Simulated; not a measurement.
# Cd6Lu2, r2SCAN: a self-consistent calculation at fixed positions

Program: an electronic-structure code (development build), plane waves with its own PAW datasets. The cell is disordered. It was generated, and needn't be a real material.

## Input

Lengths are in Å, energies in eV and positions fractional. Keys for the starting density, mixing and convergence are left out.

```yaml
crystal:
  lattice:
    - [6.404858, -0.072597, -0.848104]
    - [-0.420487, 4.949595, 0.586771]
    - [0.312181, -0.104338, 6.147271]
  atoms:
    - { symbol: Cd, position: [0.378262, 0.913511, 0.141728] }
    - { symbol: Cd, position: [0.342727, 0.401514, 0.883382] }
    - { symbol: Cd, position: [0.521255, 0.945962, 0.727755] }
    - { symbol: Cd, position: [0.998306, 0.990156, 0.907897] }
    - { symbol: Lu, position: [0.8204, 0.040831, 0.347353] }
    - { symbol: Lu, position: [0.781859, 0.481674, 0.719028] }
    - { symbol: Cd, position: [0.454921, 0.40036, 0.335238] }
    - { symbol: Cd, position: [0.175875, 0.697864, 0.506987] }
kpoints:
  mp_grid: { grid: [3, 4, 3], shift: [0.5, 0.0, 0.0] }
magnetization:
  spin_polarized: false
scf:
  occupations: { method: fermi_dirac }
  lower_state_search: "off"
hamiltonian:
  pseudopotentials: { kind: paw }
  xc: r2scan
basis:
  ecutwfc: 500
```

## Result

- Free energy: -79095.4502 eV per cell, -9886.9313 eV per atom (its zero depends on the PAW datasets)
- Energy extrapolated to zero smearing: -79095.3737 eV per cell
- Valence electrons: 170
- k-points at the start of the run: 19
- Spin: not polarised

Electrons near each atom are the smooth valence density's integral over a sphere (radii in Å: Cd 1.40, Lu 1.40). The spheres may overlap, only waves up to 11 Å⁻¹ are summed, and the values aren't ionic charges.

| Atom | Electrons |
|---|---|
| Cd 1 | 18.93 |
| Cd 2 | 18.86 |
| Cd 3 | 18.92 |
| Cd 4 | 18.85 |
| Lu 5 | 22.73 |
| Lu 6 | 22.85 |
| Cd 7 | 18.86 |
| Cd 8 | 18.89 |

Long-wave Fourier components of the smooth valence density, as its integral over the cell times exp(-iG·r), in electrons:

| h k l | d, Å | Re | Im |
|---|---|---|---|
| 1 0 0 | 6.406 | -18.0 | -3.82 |
| 0 0 1 | 6.112 | -7.14 | 14.7 |
| 0 1 0 | 4.952 | 13.9 | 4.03 |
| 1 0 -1 | 4.587 | 6.62 | -22.1 |
| 1 0 1 | 4.274 | -12.9 | -8.20 |
| 1 -1 0 | 4.129 | -2.21 | 1.71 |
| 0 1 1 | 4.025 | 10.9 | -28.2 |
| 1 1 0 | 3.736 | 26.5 | 17.2 |
| 0 1 -1 | 3.692 | 17.5 | 10.9 |
| 1 -1 -1 | 3.628 | 6.66 | 3.57 |
| 1 -1 1 | 3.247 | 36.2 | -7.27 |
| 1 1 1 | 3.224 | 10.4 | -38.3 |
| 2 0 0 | 3.203 | -1.36 | 40.3 |
| 1 1 -1 | 3.153 | -29.2 | 4.30 |

This state isn't known to be the ground state.
